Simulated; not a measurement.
# CeAs, PBE: a self-consistent calculation at fixed positions

Program: an electronic-structure code (development build), plane waves with its own PAW datasets. The cell is a known structure type with other elements put in, then strained and with its atoms displaced. It was generated, and needn't be a real material.

## Input

Lengths are in Å, energies in eV and positions fractional. Keys for the starting density, mixing and convergence are left out.

```yaml
crystal:
  lattice:
    - [0.035885, 2.903211, 2.942029]
    - [2.996177, -0.003973, 2.981887]
    - [2.948209, 2.895101, 0.043995]
  atoms:
    - { symbol: Ce, position: [0.993594, 8.4e-05, 0.002627] }
    - { symbol: As, position: [0.50156, 0.494709, 0.501499] }
kpoints:
  mp_grid: { grid: [5, 5, 5], shift: [0.0, 0.0, 0.0] }
magnetization:
  spin_polarized: false
scf:
  occupations: { method: fermi_dirac, width: 0.0394 }
  lower_state_search: "off"
hamiltonian:
  pseudopotentials: { kind: paw }
  xc: pbe
basis:
  ecutwfc: 420
```

## Result

- Free energy: -11434.5237 eV per cell, -5717.2619 eV per atom (its zero depends on the PAW datasets)
- Energy extrapolated to zero smearing: -11434.5104 eV per cell
- Valence electrons: 27
- k-points at the start of the run: 63
- Spin: not polarised

Electrons near each atom are the smooth valence density's integral over a sphere (radii in Å: Ce 1.40, As 1.40). The spheres may overlap, only waves up to 11 Å⁻¹ are summed, and the values aren't ionic charges.

| Atom | Electrons |
|---|---|
| Ce 1 | 9.35 |
| As 2 | 14.27 |

Long-wave Fourier components of the smooth valence density, as its integral over the cell times exp(-iG·r), in electrons:

| h k l | d, Å | Re | Im |
|---|---|---|---|
| 0 1 0 | 3.420 | -5.41 | -0.37 |
| 1 1 1 | 3.413 | -5.42 | -0.02 |
| 1 0 0 | 3.359 | -5.44 | 0.33 |
| 0 0 1 | 3.347 | -5.44 | 0.01 |
| 0 1 1 | 2.953 | 14.4 | 0.17 |
| 1 1 0 | 2.939 | 14.3 | 0.41 |
| 1 0 1 | 2.901 | 14.1 | -0.09 |
| 1 2 1 | 2.114 | 9.42 | 0.40 |
| 1 -1 0 | 2.074 | 9.13 | -0.25 |
| 2 1 1 | 2.066 | 9.08 | 0.14 |
| 1 1 2 | 2.065 | 9.08 | 0.04 |
| 0 1 -1 | 2.063 | 9.05 | 0.34 |
| 1 0 -1 | 2.054 | 9.01 | 0.09 |
| 0 2 1 | 1.793 | -5.47 | -0.38 |

This state isn't known to be the ground state.
